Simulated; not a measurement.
# VNa2F6, r2SCAN: a self-consistent calculation at fixed positions

Program: an electronic-structure code (development build), plane waves with its own PAW datasets. The cell is a known structure type with other elements put in, at an estimated volume. It was generated, and needn't be a real material.

## Input

Lengths are in Å, energies in eV and positions fractional. Keys for the starting density, mixing and convergence are left out.

```yaml
crystal:
  lattice:
    - [5.43333241, 0.0, 0.0]
    - [-2.71666621, 4.70540745, 0.0]
    - [0.0, 0.0, 4.37604978]
  atoms:
    - { symbol: V, position: [0.0, 0.0, 0.0] }
    - { symbol: Na, position: [0.6667, 0.3333, 0.3072] }
    - { symbol: Na, position: [0.3333, 0.6667, 0.6928] }
    - { symbol: F, position: [0.144, 0.856, 0.2083] }
    - { symbol: F, position: [0.144, 0.288, 0.2083] }
    - { symbol: F, position: [0.712, 0.856, 0.2083] }
    - { symbol: F, position: [0.856, 0.144, 0.7917] }
    - { symbol: F, position: [0.288, 0.144, 0.7917] }
    - { symbol: F, position: [0.856, 0.712, 0.7917] }
kpoints:
  mp_grid: { grid: [4, 4, 4], shift: [0.0, 0.0, 0.5] }
magnetization:
  spin_polarized: false
scf:
  occupations: { method: fermi_dirac }
  lower_state_search: "off"
hamiltonian:
  pseudopotentials: { kind: paw }
  xc: r2scan
basis:
  ecutwfc: 500
```

## Result

- Free energy: -10757.6565 eV per cell, -1195.2952 eV per atom (its zero depends on the PAW datasets)
- Energy extrapolated to zero smearing: -10757.5360 eV per cell
- Valence electrons: 73
- k-points at the start of the run: 20
- Spin: not polarised

Electrons near each atom are the smooth valence density's integral over a sphere (radii in Å: V 1.40, Na 1.40, F 0.96). The spheres may overlap, only waves up to 11 Å⁻¹ are summed, and the values aren't ionic charges.

| Atom | Electrons |
|---|---|
| V 1 | 18.73 |
| Na 2 | 8.10 |
| Na 3 | 8.10 |
| F 4 | 6.91 |
| F 5 | 6.91 |
| F 6 | 6.91 |
| F 7 | 6.91 |
| F 8 | 6.91 |
| F 9 | 6.91 |

Long-wave Fourier components of the smooth valence density, as its integral over the cell times exp(-iG·r), in electrons:

| h k l | d, Å | Re | Im |
|---|---|---|---|
| 0 1 0 | 4.705 | 15.5 | 0.00 |
| 1 0 0 | 4.705 | 15.5 | 0.00 |
| 1 -1 0 | 4.705 | 15.5 | 0.00 |
| 0 0 1 | 4.376 | 14.6 | 0.00 |
| 0 1 1 | 3.204 | 9.46 | 0.00 |
| 0 1 -1 | 3.204 | 18.2 | 0.00 |
| 1 0 1 | 3.204 | 18.2 | 0.00 |
| 1 0 -1 | 3.204 | 9.46 | 0.00 |
| 1 -1 1 | 3.204 | 9.47 | 0.00 |
| 1 -1 -1 | 3.204 | 18.2 | 0.00 |
| 1 1 0 | 2.717 | 11.8 | 0.00 |
| 1 -2 0 | 2.717 | 11.8 | 0.00 |
| 2 -1 0 | 2.717 | 11.8 | 0.00 |
| 0 2 0 | 2.353 | -12.0 | 0.00 |

This state isn't known to be the ground state.
